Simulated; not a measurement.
# Mn2Ti4O8, PBE +U: a self-consistent calculation at fixed positions

Program: an electronic-structure code (development build), plane waves with its own PAW datasets. The cell is a known structure type with other elements put in, at an estimated volume. It was generated, and needn't be a real material.

## Input

Lengths are in Å, energies in eV and positions fractional. Keys for the starting density, mixing and convergence are left out.

```yaml
crystal:
  lattice:
    - [0.0, 4.2640822, 4.2640822]
    - [4.2640822, 0.0, 4.2640822]
    - [4.2640822, 4.2640822, 0.0]
  atoms:
    - { symbol: Mn, position: [0.125, 0.125, 0.125], spin: 4.5 }
    - { symbol: Mn, position: [0.875, 0.875, 0.875], spin: 4.5 }
    - { symbol: Ti, position: [0.5, 0.5, 0.5], spin: -1.0 }
    - { symbol: Ti, position: [0.0, 0.5, 0.5], spin: -1.0 }
    - { symbol: Ti, position: [0.5, 0.5, 0.0], spin: -1.0 }
    - { symbol: Ti, position: [0.5, 0.0, 0.5], spin: -1.0 }
    - { symbol: O, position: [0.2617, 0.2617, 0.2617] }
    - { symbol: O, position: [0.2851, 0.7383, 0.7383] }
    - { symbol: O, position: [0.2617, 0.2617, 0.7149] }
    - { symbol: O, position: [0.7383, 0.2851, 0.7383] }
    - { symbol: O, position: [0.7149, 0.2617, 0.2617] }
    - { symbol: O, position: [0.7383, 0.7383, 0.7383] }
    - { symbol: O, position: [0.2617, 0.7149, 0.2617] }
    - { symbol: O, position: [0.7383, 0.7383, 0.2851] }
kpoints:
  mp_grid: { grid: [4, 4, 4], shift: [0.0, 0.0, 0.0] }
magnetization:
  spin_polarized: true
scf:
  occupations: { method: fermi_dirac }
hamiltonian:
  pseudopotentials: { kind: paw }
  xc: pbe
  hubbard:
    projectors: all-electron-ortho-atomic
    sites:
      - { species: Mn, l: d, u_eff: 1.94 }
      - { species: Ti, l: d, u_eff: 4.87 }
basis:
  ecutwfc: 420
```

## Result

- Free energy: -22335.9453 eV per cell, -1595.4247 eV per atom (its zero depends on the PAW datasets)
- Energy extrapolated to zero smearing: -22335.9453 eV per cell
- Valence electrons: 126
- k-points at the start of the run: 36 (the crystal's symmetry wasn't imposed)
- Spin: collinear
- Total spin moment of the cell: about 6.0 μB

Electrons near each atom are the smooth valence density's integral over a sphere (radii in Å: Mn 1.40, Ti 1.40, O 0.95). The spheres may overlap, only waves up to 11 Å⁻¹ are summed, and the values aren't ionic charges. The spin moments are the program's own, from other spheres that don't overlap.

| Atom | Electrons | Spin moment, μB |
|---|---|---|
| Mn 1 | 14.47 | 3.92 |
| Mn 2 | 14.47 | 3.92 |
| Ti 3 | 11.57 | -0.67 |
| Ti 4 | 11.58 | -0.67 |
| Ti 5 | 11.57 | -0.68 |
| Ti 6 | 11.58 | -0.68 |
| O 7 | 5.83 | 0.03 |
| O 8 | 5.83 | 0.03 |
| O 9 | 5.83 | 0.04 |
| O 10 | 5.83 | 0.04 |
| O 11 | 5.83 | 0.03 |
| O 12 | 5.83 | 0.03 |
| O 13 | 5.83 | 0.04 |
| O 14 | 5.83 | 0.04 |

Long-wave Fourier components of the smooth valence density, as its integral over the cell times exp(-iG·r), in electrons:

| h k l | d, Å | Re | Im |
|---|---|---|---|
| 0 0 1 | 4.924 | -5.91 | 0.00 |
| 0 1 0 | 4.924 | -5.96 | 0.00 |
| 1 0 0 | 4.924 | -5.96 | 0.00 |
| 1 1 1 | 4.924 | 5.91 | 0.00 |
| 1 1 0 | 4.264 | -0.02 | 0.00 |
| 0 1 -1 | 3.015 | 21.5 | 0.00 |
| 1 0 -1 | 3.015 | 21.5 | 0.00 |
| 1 1 2 | 3.015 | -21.5 | 0.00 |
| 1 2 1 | 3.015 | -21.5 | 0.00 |
| 1 -1 0 | 3.015 | 21.5 | 0.00 |
| 2 1 1 | 3.015 | -21.5 | 0.00 |
| 0 1 2 | 2.571 | -24.7 | 0.00 |
| 0 2 1 | 2.571 | -24.6 | 0.00 |
| 1 0 2 | 2.571 | -24.6 | 0.00 |

This state isn't known to be the ground state.
